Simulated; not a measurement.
# Sr2MoFeAs6, ωPBEh: a self-consistent calculation at fixed positions

Program: an electronic-structure code (development build), plane waves with its own PAW datasets. The cell is a known structure type with other elements put in, at an estimated volume. It was generated, and needn't be a real material.

## Input

Lengths are in Å, energies in eV and positions fractional. Keys for the starting density, mixing and convergence are left out.

```yaml
crystal:
  lattice:
    - [0.0, 6.590163, 0.0]
    - [6.590163, 0.0, 0.0]
    - [3.295081, 3.295081, -4.675575]
  atoms:
    - { symbol: Sr, position: [0.75, 0.25, 0.5] }
    - { symbol: Sr, position: [0.25, 0.75, 0.5] }
    - { symbol: Mo, position: [0.5, 0.5, 0.0] }
    - { symbol: Fe, position: [0.0, 0.0, 0.0] }
    - { symbol: As, position: [0.235, 0.235, 0.53] }
    - { symbol: As, position: [0.765, 0.765, 0.47] }
    - { symbol: As, position: [0.248, 0.248, 0.0] }
    - { symbol: As, position: [0.248, 0.752, 0.0] }
    - { symbol: As, position: [0.752, 0.752, 0.0] }
    - { symbol: As, position: [0.752, 0.248, 0.0] }
kpoints:
  mp_grid: { grid: [2, 2, 2], shift: [0, 0, 0] }
magnetization:
  spin_polarized: false
scf:
  occupations: { method: methfessel_paxton, width: 0.1261 }
hamiltonian:
  pseudopotentials: { kind: paw }
  xc: wpbeh
basis:
  ecutwfc: 420
```

## Result

The hybrid ran on the mesh above. Its free energy and density were then corrected to a 4×4×4 mesh, by adding the change that a PBE run showed between the two meshes.

- Free energy: -45669.0022 eV per cell, -4566.9002 eV per atom (its zero depends on the PAW datasets)
- Valence electrons: 140
- k-points at the start of the run: 4
- Spin: not polarised

Electrons near each atom are the smooth valence density's integral over a sphere (radii in Å: Sr 1.40, Mo 1.40, Fe 1.40, As 1.40). The spheres may overlap, only waves up to 11 Å⁻¹ are summed, and the values aren't ionic charges.

| Atom | Electrons |
|---|---|
| Sr 1 | 8.01 |
| Sr 2 | 8.01 |
| Mo 3 | 13.10 |
| Fe 4 | 16.66 |
| As 5 | 14.23 |
| As 6 | 14.23 |
| As 7 | 14.24 |
| As 8 | 14.24 |
| As 9 | 14.24 |
| As 10 | 14.24 |

Long-wave Fourier components of the smooth valence density, as its integral over the cell times exp(-iG·r), in electrons:

| h k l | d, Å | Re | Im |
|---|---|---|---|
| 0 1 0 | 5.387 | 5.98 | 0.00 |
| 0 1 1 | 5.387 | 5.98 | 0.00 |
| 1 0 0 | 5.387 | 5.98 | 0.00 |
| 1 0 1 | 5.387 | 5.98 | 0.00 |
| 0 0 1 | 4.676 | 36.2 | 0.00 |
| 1 1 1 | 4.660 | 35.8 | 0.00 |
| 1 -1 0 | 4.660 | 35.8 | 0.00 |
| 1 1 0 | 3.301 | 9.74 | 0.00 |
| 1 1 2 | 3.301 | 9.74 | 0.00 |
| 1 -1 1 | 3.301 | 9.74 | 0.00 |
| 1 -1 -1 | 3.301 | 9.74 | 0.00 |
| 0 2 1 | 3.295 | 9.34 | 0.00 |
| 2 0 1 | 3.295 | 9.34 | 0.00 |
| 0 1 2 | 2.818 | -0.95 | 0.00 |

This state isn't known to be the ground state.
